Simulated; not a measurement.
# Au4Sr4Sb4, PBE: a self-consistent calculation at fixed positions

Program: an electronic-structure code (development build), plane waves with its own PAW datasets. The cell is disordered. It was generated, and needn't be a real material.

## Input

Lengths are in Å, energies in eV and positions fractional. Keys for the starting density, mixing and convergence are left out.

```yaml
crystal:
  lattice:
    - [7.357749, 0.512667, 1.306961]
    - [-0.379444, 7.942985, 0.524214]
    - [0.161035, 1.736691, 6.334239]
  atoms:
    - { symbol: Au, position: [0.923805, 0.016649, 0.90947] }
    - { symbol: Au, position: [0.237713, 0.015495, 0.070876] }
    - { symbol: Au, position: [0.355048, 0.293088, 0.246853] }
    - { symbol: Au, position: [0.323679, 0.33617, 0.66496] }
    - { symbol: Sr, position: [0.56391, 0.97178, 0.522739] }
    - { symbol: Sr, position: [0.93252, 0.277477, 0.216066] }
    - { symbol: Sr, position: [0.690229, 0.661269, 0.996884] }
    - { symbol: Sr, position: [0.240972, 0.639118, 0.898375] }
    - { symbol: Sb, position: [0.589252, 0.180855, 0.915917] }
    - { symbol: Sb, position: [0.083085, 0.929595, 0.52629] }
    - { symbol: Sb, position: [0.348243, 0.700524, 0.372129] }
    - { symbol: Sb, position: [0.945978, 0.392735, 0.649212] }
kpoints:
  mp_grid: { grid: [3, 3, 3], shift: [0.5, 0.5, 0.0] }
magnetization:
  spin_polarized: false
scf:
  occupations: { method: fermi_dirac, width: 0.0184 }
  lower_state_search: "off"
hamiltonian:
  pseudopotentials: { kind: paw }
  xc: pbe
basis:
  ecutwfc: 420
```

## Result

- Free energy: -92715.2092 eV per cell, -7726.2674 eV per atom (its zero depends on the PAW datasets)
- Energy extrapolated to zero smearing: -92715.2034 eV per cell
- Valence electrons: 176
- k-points at the start of the run: 14
- Spin: not polarised

Electrons near each atom are the smooth valence density's integral over a sphere (radii in Å: Au 1.40, Sr 1.40, Sb 1.40). The spheres may overlap, only waves up to 11 Å⁻¹ are summed, and the values aren't ionic charges.

| Atom | Electrons |
|---|---|
| Au 1 | 17.85 |
| Au 2 | 17.84 |
| Au 3 | 17.80 |
| Au 4 | 17.78 |
| Sr 5 | 8.04 |
| Sr 6 | 8.09 |
| Sr 7 | 8.03 |
| Sr 8 | 8.09 |
| Sb 9 | 13.08 |
| Sb 10 | 13.12 |
| Sb 11 | 13.14 |
| Sb 12 | 13.03 |

Long-wave Fourier components of the smooth valence density, as the integral over the cell of the density times exp(-iG·r), in electrons:

| h k l | d, Å | Re | Im |
|---|---|---|---|
| 0 1 0 | 7.529 | 21.3 | -30.6 |
| 1 0 0 | 7.317 | 0.93 | -38.7 |
| 0 0 1 | 6.072 | 10.9 | 7.50 |
| 0 1 1 | 5.727 | 24.5 | -9.20 |
| 1 -1 0 | 5.351 | 16.0 | -1.61 |
| 1 0 1 | 5.249 | -16.4 | 28.4 |
| 1 1 0 | 5.149 | 11.2 | 7.04 |
| 1 1 1 | 4.935 | -9.94 | -0.91 |
| 1 0 -1 | 4.252 | 16.9 | -1.00 |
| 1 -1 -1 | 4.178 | 15.2 | -8.60 |
| 0 1 -1 | 4.115 | 12.8 | -4.14 |
| 1 -1 1 | 3.869 | 1.73 | -14.3 |
| 0 2 1 | 3.803 | 1.23 | -20.0 |
| 0 2 0 | 3.765 | -1.16 | 11.3 |

This state isn't known to be the ground state.
